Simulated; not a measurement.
# O8Mg2Na4Si2, r2SCAN: a self-consistent calculation at fixed positions

Program: an electronic-structure code (development build), plane waves with its own PAW datasets. The cell is strained, with displaced atoms. It was generated, and needn't be a real material.

## Input

Lengths are in Å, energies in eV and positions fractional. Keys for the starting density, mixing and convergence are left out.

```yaml
crystal:
  lattice:
    - [7.072602, -0.105559, 0.038447]
    - [-0.082521, 5.607748, -0.03302]
    - [0.031601, -0.031713, 5.392907]
  atoms:
    - { symbol: O, position: [0.713229, 0.601696, 0.436648] }
    - { symbol: O, position: [0.220536, 0.39903, 0.929473] }
    - { symbol: O, position: [0.276689, 0.714102, 0.315742] }
    - { symbol: O, position: [0.776432, 0.28022, 0.808466] }
    - { symbol: Mg, position: [0.004041, 0.187158, 0.996823] }
    - { symbol: Mg, position: [0.498311, 0.812643, 0.503136] }
    - { symbol: O, position: [0.934496, 0.208227, 0.363782] }
    - { symbol: O, position: [0.434584, 0.790212, 0.863523] }
    - { symbol: O, position: [0.56374, 0.159067, 0.428743] }
    - { symbol: O, position: [0.057733, 0.837445, 0.937155] }
    - { symbol: Na, position: [0.497431, 0.179734, 0.995459] }
    - { symbol: Na, position: [0.000337, 0.813975, 0.487099] }
    - { symbol: Na, position: [0.753873, 0.680685, 0.981795] }
    - { symbol: Na, position: [0.250664, 0.331115, 0.48142] }
    - { symbol: Si, position: [0.249124, 0.682275, 0.01796] }
    - { symbol: Si, position: [0.750703, 0.310871, 0.508326] }
kpoints:
  mp_grid: { grid: [3, 3, 4], shift: [0.0, 0.0, 0.5] }
magnetization:
  spin_polarized: false
scf:
  occupations: { method: fermi_dirac }
  lower_state_search: "off"
hamiltonian:
  pseudopotentials: { kind: paw }
  xc: r2scan
basis:
  ecutwfc: 500
```

## Result

- Free energy: -15655.5141 eV per cell, -978.4696 eV per atom (its zero depends on the PAW datasets)
- Energy extrapolated to zero smearing: -15655.5141 eV per cell
- Valence electrons: 112
- k-points at the start of the run: 18
- Spin: not polarised

Electrons near each atom are the smooth valence density's integral over a sphere (radii in Å: O 0.95, Mg 1.40, Na 1.40, Si 1.40). The spheres may overlap, only waves up to 11 Å⁻¹ are summed, and the values aren't ionic charges.

| Atom | Electrons |
|---|---|
| O 1 | 5.81 |
| O 2 | 5.85 |
| O 3 | 5.89 |
| O 4 | 5.86 |
| Mg 5 | 9.63 |
| Mg 6 | 9.71 |
| O 7 | 5.86 |
| O 8 | 5.85 |
| O 9 | 5.88 |
| O 10 | 5.82 |
| Na 11 | 8.41 |
| Na 12 | 8.40 |
| Na 13 | 8.32 |
| Na 14 | 8.32 |
| Si 15 | 6.81 |
| Si 16 | 7.01 |

Long-wave Fourier components of the smooth valence density, as the integral over the cell of the density times exp(-iG·r), in electrons:

| h k l | d, Å | Re | Im |
|---|---|---|---|
| 1 0 0 | 7.070 | -0.01 | -0.28 |
| 0 1 0 | 5.606 | 1.35 | 0.43 |
| 0 0 1 | 5.392 | -0.21 | -0.16 |
| 1 -1 0 | 4.457 | -1.95 | 6.02 |
| 1 1 0 | 4.331 | 1.59 | -4.36 |
| 1 0 1 | 4.311 | 4.10 | -2.85 |
| 1 0 -1 | 4.265 | 9.36 | 0.50 |
| 0 1 -1 | 3.909 | 0.60 | -6.59 |
| 0 1 1 | 3.864 | 1.04 | -6.96 |
| 2 0 0 | 3.535 | 7.98 | 0.06 |
| 1 -1 1 | 3.463 | 2.44 | -2.85 |
| 1 -1 -1 | 3.409 | 1.70 | -1.13 |
| 1 1 -1 | 3.380 | -1.50 | 0.05 |
| 1 1 1 | 3.373 | 2.18 | -2.52 |

This state isn't known to be the ground state.
